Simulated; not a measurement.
# Hg2Ag2V2O8, r2SCAN +U: a self-consistent calculation at fixed positions

Program: an electronic-structure code (development build), plane waves with its own PAW datasets. The cell is a slab in vacuum. It was generated, and needn't be a real material.

## Input

Lengths are in Å, energies in eV and positions fractional. Keys for the starting density, mixing and convergence are left out.

```yaml
crystal:
  lattice:
    - [9.977911, 0.0, 0.0]
    - [-0.178726, -7.073249, 0.0]
    - [0.0, 0.0, 9.852686]
  atoms:
    - { symbol: Hg, position: [0.292973, 0.518711, 0.175466] }
    - { symbol: Hg, position: [0.296244, 0.014626, 0.179122] }
    - { symbol: Ag, position: [0.98047, 0.264792, 0.154811] }
    - { symbol: Ag, position: [0.614483, 0.779661, 0.20857] }
    - { symbol: V, position: [0.950255, 0.774823, 0.193264] }
    - { symbol: V, position: [0.635438, 0.269076, 0.170991] }
    - { symbol: O, position: [0.828857, 0.767431, 0.06885] }
    - { symbol: O, position: [0.472905, 0.250654, 0.117383] }
    - { symbol: O, position: [0.395839, 0.74255, 0.080122] }
    - { symbol: O, position: [0.771526, 0.265919, 0.02608] }
    - { symbol: O, position: [0.662654, 0.473983, 0.249339] }
    - { symbol: O, position: [0.04354, 0.574237, 0.17764] }
    - { symbol: O, position: [0.06211, 0.966751, 0.185298] }
    - { symbol: O, position: [0.671859, 0.079646, 0.264632] }
kpoints:
  mp_grid: { grid: [2, 3, 1], shift: [0.5, 0.0, 0.0] }
magnetization:
  spin_polarized: false
scf:
  occupations: { method: fermi_dirac }
  lower_state_search: "off"
hamiltonian:
  pseudopotentials: { kind: paw }
  xc: r2scan
  hubbard:
    projectors: all-electron-ortho-atomic
    sites: [{ species: V, l: d, u: 2.23, j: 0.64 }]
basis:
  ecutwfc: 500
```

## Result

- Free energy: -53232.5571 eV per cell, -3802.3255 eV per atom (its zero depends on the PAW datasets)
- Energy extrapolated to zero smearing: -53232.4091 eV per cell
- Valence electrons: 152
- k-points at the start of the run: 3
- Spin: not polarised

Electrons near each atom are the smooth valence density's integral over a sphere (radii in Å: Hg 1.40, Ag 1.40, V 1.40, O 0.95). The spheres may overlap, only waves up to 11 Å⁻¹ are summed, and the values aren't ionic charges.

| Atom | Electrons |
|---|---|
| Hg 1 | 18.43 |
| Hg 2 | 18.33 |
| Ag 3 | 17.80 |
| Ag 4 | 17.81 |
| V 5 | 13.66 |
| V 6 | 14.50 |
| O 7 | 5.56 |
| O 8 | 5.64 |
| O 9 | 5.42 |
| O 10 | 5.43 |
| O 11 | 5.71 |
| O 12 | 5.65 |
| O 13 | 5.66 |
| O 14 | 5.69 |

Eigenvalues of the Hubbard occupation matrices (for one spin):

- V 5 3d: 0.27 0.30 0.34 0.35 0.38
- V 6 3d: 0.28 0.29 0.33 0.34 0.36

Long-wave Fourier components of the smooth valence density, as the integral over the cell of the density times exp(-iG·r), in electrons:

| h k l | d, Å | Re | Im |
|---|---|---|---|
| 1 0 0 | 9.975 | -4.45 | 3.82 |
| 0 0 1 | 9.853 | 67.0 | -121 |
| 0 1 0 | 7.073 | 1.63 | 0.02 |
| 1 0 1 | 7.010 | 1.98 | 3.24 |
| 1 0 -1 | 7.010 | 2.13 | -5.70 |
| 1 -1 0 | 5.840 | -4.66 | 3.67 |
| 0 1 1 | 5.746 | 1.79 | -6.29 |
| 0 1 -1 | 5.746 | -4.18 | -1.78 |
| 1 1 0 | 5.702 | 3.70 | -2.77 |
| 1 -1 1 | 5.024 | -2.24 | 2.32 |
| 1 -1 -1 | 5.024 | -7.30 | 1.69 |
| 2 0 0 | 4.987 | -1.86 | -1.90 |
| 1 1 1 | 4.935 | 2.92 | -1.54 |
| 1 1 -1 | 4.935 | 6.45 | -2.74 |

This state isn't known to be the ground state.
